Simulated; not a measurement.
# SnTl2As2S6, r2SCAN with spin-orbit coupling: a self-consistent calculation at fixed positions

Program: an electronic-structure code (development build), plane waves with its own PAW datasets. The cell is strained, with displaced atoms. It was generated, and needn't be a real material.

## Input

Lengths are in Å, energies in eV and positions fractional. Keys for the starting density, mixing and convergence are left out.

```yaml
crystal:
  lattice:
    - [6.582283, -0.014577, -0.094902]
    - [-3.303765, 5.622419, 0.05143]
    - [-0.101779, 0.004927, 7.172701]
  atoms:
    - { symbol: Sn, position: [0.003279, 0.014964, 0.990451] }
    - { symbol: Tl, position: [0.355089, 0.67645, 0.387297] }
    - { symbol: Tl, position: [0.691221, 0.327667, 0.610608] }
    - { symbol: As, position: [0.307823, 0.680407, 0.928058] }
    - { symbol: As, position: [0.612526, 0.319365, 0.084168] }
    - { symbol: S, position: [0.209737, 0.329094, 0.7492] }
    - { symbol: S, position: [0.650703, 0.871099, 0.771226] }
    - { symbol: S, position: [0.118001, 0.803059, 0.780374] }
    - { symbol: S, position: [0.794463, 0.663047, 0.249253] }
    - { symbol: S, position: [0.319286, 0.109944, 0.263112] }
    - { symbol: S, position: [0.87124, 0.223081, 0.250591] }
kpoints:
  mp_grid: { grid: [3, 3, 3], shift: [0.0, 0.0, 0.5] }
magnetization:
  noncollinear: true
  spin_orbit: true
scf:
  occupations: { method: fermi_dirac }
hamiltonian:
  pseudopotentials: { kind: paw_fr }
  xc: r2scan
basis:
  ecutwfc: 500
```

## Result

- Free energy: -44038.8170 eV per cell, -4003.5288 eV per atom (its zero depends on the PAW datasets)
- Energy extrapolated to zero smearing: -44038.8151 eV per cell
- Valence electrons: 106
- k-points at the start of the run: 14
- Spin: spinor wavefunctions, with every site's spin moment under 0.01 μB

Electrons near each atom are the smooth valence density's integral over a sphere (radii in Å: Sn 1.40, Tl 1.40, As 1.40, S 1.32). The spheres may overlap, only waves up to 11 Å⁻¹ are summed, and the values aren't ionic charges.

| Atom | Electrons |
|---|---|
| Sn 1 | 12.21 |
| Tl 2 | 11.17 |
| Tl 3 | 11.17 |
| As 4 | 14.30 |
| As 5 | 14.21 |
| S 6 | 5.28 |
| S 7 | 5.37 |
| S 8 | 5.58 |
| S 9 | 5.32 |
| S 10 | 5.41 |
| S 11 | 5.25 |

Long-wave Fourier components of the smooth valence density, as the integral over the cell of the density times exp(-iG·r), in electrons:

| h k l | d, Å | Re | Im |
|---|---|---|---|
| 0 0 1 | 7.170 | 20.3 | -0.51 |
| 1 -1 0 | 5.688 | -8.47 | -1.51 |
| 1 0 0 | 5.667 | -8.78 | -2.60 |
| 0 1 0 | 5.615 | -4.65 | -0.87 |
| 1 -1 -1 | 4.513 | 14.1 | -0.51 |
| 1 0 -1 | 4.499 | 0.99 | -8.73 |
| 0 1 1 | 4.424 | 2.65 | 2.11 |
| 0 1 -1 | 4.418 | 13.9 | -0.55 |
| 1 -1 1 | 4.402 | 1.16 | -4.24 |
| 1 0 1 | 4.395 | 11.0 | -0.17 |
| 0 0 2 | 3.585 | 4.12 | 2.86 |
| 2 -1 0 | 3.290 | 35.2 | 4.56 |
| 1 -2 0 | 3.260 | 36.9 | 3.95 |
| 1 1 0 | 3.248 | 36.8 | 0.61 |

This state isn't known to be the ground state.
